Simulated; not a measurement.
# Pd2Cl4In3Te3, r2SCAN: a self-consistent calculation at fixed positions

Program: an electronic-structure code (development build), plane waves with its own PAW datasets. The cell is a stack of two films. It was generated, and needn't be a real material.

## Input

Lengths are in Å, energies in eV and positions fractional. Keys for the starting density, mixing and convergence are left out.

```yaml
crystal:
  lattice:
    - [3.489786, 0.11377, 0.00587]
    - [-0.121464, -3.533178, -0.021655]
    - [0.037704, 0.130293, 22.343011]
  atoms:
    - { symbol: Pd, position: [0.224324, 0.024689, 0.453341] }
    - { symbol: Pd, position: [0.695499, 0.555903, 0.210182] }
    - { symbol: Cl, position: [0.720692, 0.212408, 0.029431] }
    - { symbol: Cl, position: [0.219411, 0.330653, 0.277663] }
    - { symbol: Cl, position: [0.213806, 0.713014, 0.14756] }
    - { symbol: Cl, position: [0.745071, 0.894211, 0.38745] }
    - { symbol: In, position: [0.680112, 0.962849, 0.526258] }
    - { symbol: In, position: [0.689438, 0.948892, 0.689893] }
    - { symbol: In, position: [0.66025, 0.95928, 0.854216] }
    - { symbol: Te, position: [0.182499, 0.436264, 0.618441] }
    - { symbol: Te, position: [0.179775, 0.443055, 0.784073] }
    - { symbol: Te, position: [0.123871, 0.428146, 0.936304] }
kpoints:
  mp_grid: { grid: [5, 5, 1], shift: [0.5, 0.0, 0.0] }
magnetization:
  spin_polarized: false
scf:
  occupations: { method: fermi_dirac }
  lower_state_search: "off"
hamiltonian:
  pseudopotentials: { kind: paw }
  xc: r2scan
basis:
  ecutwfc: 500
```

## Result

- Free energy: -56126.1702 eV per cell, -4677.1808 eV per atom (its zero depends on the PAW datasets)
- Energy extrapolated to zero smearing: -56126.0776 eV per cell
- Valence electrons: 151
- k-points at the start of the run: 13
- Spin: not polarised

Electrons near each atom are the smooth valence density's integral over a sphere (radii in Å: Pd 1.40, Cl 1.28, In 1.40, Te 1.40). The spheres may overlap, only waves up to 11 Å⁻¹ are summed, and the values aren't ionic charges.

| Atom | Electrons |
|---|---|
| Pd 1 | 17.59 |
| Pd 2 | 17.24 |
| Cl 3 | 6.11 |
| Cl 4 | 6.18 |
| Cl 5 | 6.26 |
| Cl 6 | 6.31 |
| In 7 | 11.67 |
| In 8 | 11.50 |
| In 9 | 11.55 |
| Te 10 | 14.26 |
| Te 11 | 14.25 |
| Te 12 | 13.99 |

Long-wave Fourier components of the smooth valence density, as its integral over the cell times exp(-iG·r), in electrons:

| h k l | d, Å | Re | Im |
|---|---|---|---|
| 0 0 1 | 22.342 | -11.5 | 15.9 |
| 0 0 2 | 11.171 | -4.14 | 2.85 |
| 0 0 3 | 7.447 | -21.0 | 12.1 |
| 0 0 4 | 5.585 | 7.83 | 24.6 |
| 0 0 5 | 4.468 | 14.3 | -14.9 |
| 0 0 6 | 3.724 | 0.59 | 6.88 |
| 0 1 0 | 3.527 | -2.54 | -4.35 |
| 0 1 -1 | 3.490 | -34.7 | -7.29 |
| 1 0 0 | 3.484 | 3.64 | -4.43 |
| 0 1 1 | 3.478 | -18.7 | 0.27 |
| 1 0 1 | 3.444 | 11.9 | 12.0 |
| 1 0 -1 | 3.441 | -5.40 | 1.16 |
| 0 1 -2 | 3.375 | 20.5 | -21.4 |
| 0 1 2 | 3.352 | 30.7 | 6.86 |

This state isn't known to be the ground state.
